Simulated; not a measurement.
# OsCs2F6, r2SCAN: a self-consistent calculation at fixed positions

Program: an electronic-structure code (development build), plane waves with its own PAW datasets. The cell is a known structure type with other elements put in, at an estimated volume. It was generated, and needn't be a real material.

## Input

Lengths are in Å, energies in eV and positions fractional. Keys for the starting density, mixing and convergence are left out.

```yaml
crystal:
  lattice:
    - [3.02890427, 5.24621596, 0.0]
    - [-3.02890427, 5.24621596, 0.0]
    - [0.0, 0.0, 4.86294473]
  atoms:
    - { symbol: Os, position: [0.0, 0.0, 0.5] }
    - { symbol: Cs, position: [0.6667, 0.6666, 0.20338] }
    - { symbol: Cs, position: [0.3333, 0.3334, 0.79662] }
    - { symbol: F, position: [0.15652, 0.15648, 0.2798] }
    - { symbol: F, position: [0.687, 0.15652, 0.2798] }
    - { symbol: F, position: [0.15648, 0.687, 0.2798] }
    - { symbol: F, position: [0.313, 0.84352, 0.7202] }
    - { symbol: F, position: [0.84352, 0.84348, 0.7202] }
    - { symbol: F, position: [0.84348, 0.313, 0.7202] }
kpoints:
  mp_grid: { grid: [4, 4, 4], shift: [0.0, 0.0, 0.0] }
magnetization:
  spin_polarized: false
scf:
  occupations: { method: fermi_dirac }
  lower_state_search: "off"
hamiltonian:
  pseudopotentials: { kind: paw }
  xc: r2scan
basis:
  ecutwfc: 500
```

## Result

- Free energy: -27632.6152 eV per cell, -3070.2906 eV per atom (its zero depends on the PAW datasets)
- Energy extrapolated to zero smearing: -27632.4302 eV per cell
- Valence electrons: 76
- k-points at the start of the run: 24
- Spin: not polarised

Electrons near each atom are the smooth valence density's integral over a sphere (radii in Å: Os 1.40, Cs 1.40, F 0.96). The spheres may overlap, only waves up to 11 Å⁻¹ are summed, and the values aren't ionic charges.

| Atom | Electrons |
|---|---|
| Os 1 | 15.26 |
| Cs 2 | 6.71 |
| Cs 3 | 6.71 |
| F 4 | 6.74 |
| F 5 | 6.74 |
| F 6 | 6.74 |
| F 7 | 6.74 |
| F 8 | 6.74 |
| F 9 | 6.74 |

Long-wave Fourier components of the smooth valence density, as its integral over the cell times exp(-iG·r), in electrons:

| h k l | d, Å | Re | Im |
|---|---|---|---|
| 0 1 0 | 5.246 | 16.1 | 0.00 |
| 1 0 0 | 5.246 | 16.1 | 0.00 |
| 1 1 0 | 5.246 | 16.1 | 0.00 |
| 0 0 1 | 4.863 | -16.2 | 0.00 |
| 0 1 1 | 3.566 | -14.9 | 0.00 |
| 0 1 -1 | 3.566 | -11.0 | 0.00 |
| 1 0 1 | 3.566 | -14.9 | 0.00 |
| 1 0 -1 | 3.566 | -11.0 | 0.00 |
| 1 1 1 | 3.566 | -11.0 | 0.00 |
| 1 1 -1 | 3.566 | -14.9 | 0.00 |
| 1 -1 0 | 3.029 | 4.41 | -0.01 |
| 1 2 0 | 3.029 | 4.41 | -0.01 |
| 2 1 0 | 3.029 | 4.41 | 0.01 |
| 0 2 0 | 2.623 | -9.36 | 0.00 |

This state isn't known to be the ground state.
